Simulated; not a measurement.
# Pt3Pb, r2SCAN: a self-consistent calculation at fixed positions

Program: an electronic-structure code (development build), plane waves with its own PAW datasets. The cell is strained, with displaced atoms. It was generated, and needn't be a real material.

## Input

Lengths are in Å, energies in eV and positions fractional. Keys for the starting density, mixing and convergence are left out.

```yaml
crystal:
  lattice:
    - [3.995606, -0.080877, 0.044844]
    - [-0.080877, 4.041601, -0.170086]
    - [0.044844, -0.170086, 4.012213]
  atoms:
    - { symbol: Pt, position: [0.010741, 0.50984, 0.497188] }
    - { symbol: Pt, position: [0.495836, 0.011087, 0.503204] }
    - { symbol: Pt, position: [0.502034, 0.493601, 0.992004] }
    - { symbol: Pb, position: [0.021984, 0.986229, 0.987595] }
kpoints:
  mp_grid: { grid: [5, 5, 5], shift: [0.0, 0.5, 0.0] }
magnetization:
  spin_polarized: false
scf:
  occupations: { method: fermi_dirac }
  lower_state_search: "off"
hamiltonian:
  pseudopotentials: { kind: paw }
  xc: r2scan
basis:
  ecutwfc: 500
```

## Result

- Free energy: -49531.2651 eV per cell, -12382.8163 eV per atom (its zero depends on the PAW datasets)
- Energy extrapolated to zero smearing: -49531.2457 eV per cell
- Valence electrons: 68
- k-points at the start of the run: 63
- Spin: not polarised

Electrons near each atom are the smooth valence density's integral over a sphere (radii in Å: Pt 1.40, Pb 1.40). The spheres may overlap, only waves up to 11 Å⁻¹ are summed, and the values aren't ionic charges.

| Atom | Electrons |
|---|---|
| Pt 1 | 17.16 |
| Pt 2 | 17.17 |
| Pt 3 | 17.16 |
| Pb 4 | 12.30 |

Long-wave Fourier components of the smooth valence density, as its integral over the cell times exp(-iG·r), in electrons:

| h k l | d, Å | Re | Im |
|---|---|---|---|
| 0 1 0 | 4.029 | -3.96 | 0.18 |
| 0 0 1 | 4.001 | -3.97 | 1.46 |
| 1 0 0 | 3.993 | -4.05 | -2.40 |
| 0 1 -1 | 2.966 | -3.42 | -0.16 |
| 1 -1 0 | 2.893 | -3.48 | -3.12 |
| 1 0 1 | 2.855 | -3.30 | -0.23 |
| 1 0 -1 | 2.798 | -3.37 | 0.50 |
| 1 1 0 | 2.782 | -3.16 | 1.67 |
| 0 1 1 | 2.727 | -3.21 | 0.65 |
| 1 -1 1 | 2.432 | 31.6 | -0.11 |
| 1 1 -1 | 2.333 | 29.8 | -2.26 |
| 1 -1 -1 | 2.265 | 28.3 | -1.62 |
| 1 1 1 | 2.239 | 28.1 | -0.62 |
| 0 2 0 | 2.014 | 23.6 | -0.44 |

This state isn't known to be the ground state.
